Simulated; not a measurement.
# KScS2Se, r2SCAN: a self-consistent calculation at fixed positions

Program: an electronic-structure code (development build), plane waves with its own PAW datasets. The cell is a crystal's, with a point defect. It was generated, and needn't be a real material.

## Input

Lengths are in Å, energies in eV and positions fractional. Keys for the starting density, mixing and convergence are left out.

```yaml
crystal:
  lattice:
    - [4.239437, -0.004714, -0.013185]
    - [-2.123801, 3.672764, 0.033074]
    - [-0.022328, -2.388839, 8.030188]
  atoms:
    - { symbol: K, position: [0.996818, 0.003919, 0.984897] }
    - { symbol: Sc, position: [0.532897, 0.988329, 0.512229] }
    - { symbol: S, position: [0.245929, 0.479918, 0.695403] }
    - { symbol: S, position: [0.75684, 0.518583, 0.301279] }
    - { symbol: Se, position: [0.277528, 0.270589, 0.348189] }
kpoints:
  mp_grid: { grid: [5, 5, 3], shift: [0.0, 0.5, 0.5] }
magnetization:
  spin_polarized: false
scf:
  occupations: { method: fermi_dirac, width: 0.01 }
  lower_state_search: "off"
hamiltonian:
  pseudopotentials: { kind: paw }
  xc: r2scan
basis:
  ecutwfc: 500
```

## Result

- Free energy: -10975.7796 eV per cell, -2195.1559 eV per atom (its zero depends on the PAW datasets)
- Energy extrapolated to zero smearing: -10975.7796 eV per cell
- Valence electrons: 48
- k-points at the start of the run: 38
- Spin: not polarised

Electrons near each atom are the smooth valence density's integral over a sphere (radii in Å: K 1.40, Sc 1.40, S 1.32, Se 1.40). The spheres may overlap, only waves up to 11 Å⁻¹ are summed, and the values aren't ionic charges.

| Atom | Electrons |
|---|---|
| K 1 | 7.84 |
| Sc 2 | 9.45 |
| S 3 | 5.28 |
| S 4 | 5.97 |
| Se 5 | 15.91 |

Long-wave Fourier components of the smooth valence density, as its integral over the cell times exp(-iG·r), in electrons:

| h k l | d, Å | Re | Im |
|---|---|---|---|
| 0 0 1 | 8.047 | -14.1 | -10.6 |
| 0 0 2 | 4.024 | 3.28 | 11.8 |
| 1 -1 0 | 3.639 | 11.8 | 1.76 |
| 1 0 0 | 3.627 | -2.92 | -10.5 |
| 0 1 -1 | 3.621 | 10.9 | 3.98 |
| 0 1 0 | 3.526 | 4.52 | -11.5 |
| 1 0 -1 | 3.507 | 17.1 | 4.08 |
| 1 -1 1 | 3.503 | -1.60 | -11.1 |
| 1 -1 -1 | 3.156 | 10.9 | 7.84 |
| 1 0 1 | 3.137 | 8.99 | 6.81 |
| 0 1 -2 | 3.116 | 6.30 | 5.33 |
| 0 1 1 | 2.942 | -6.97 | 7.62 |
| 1 0 -2 | 2.918 | -7.86 | 4.63 |
| 1 -1 2 | 2.906 | -1.20 | 13.9 |

This state isn't known to be the ground state.
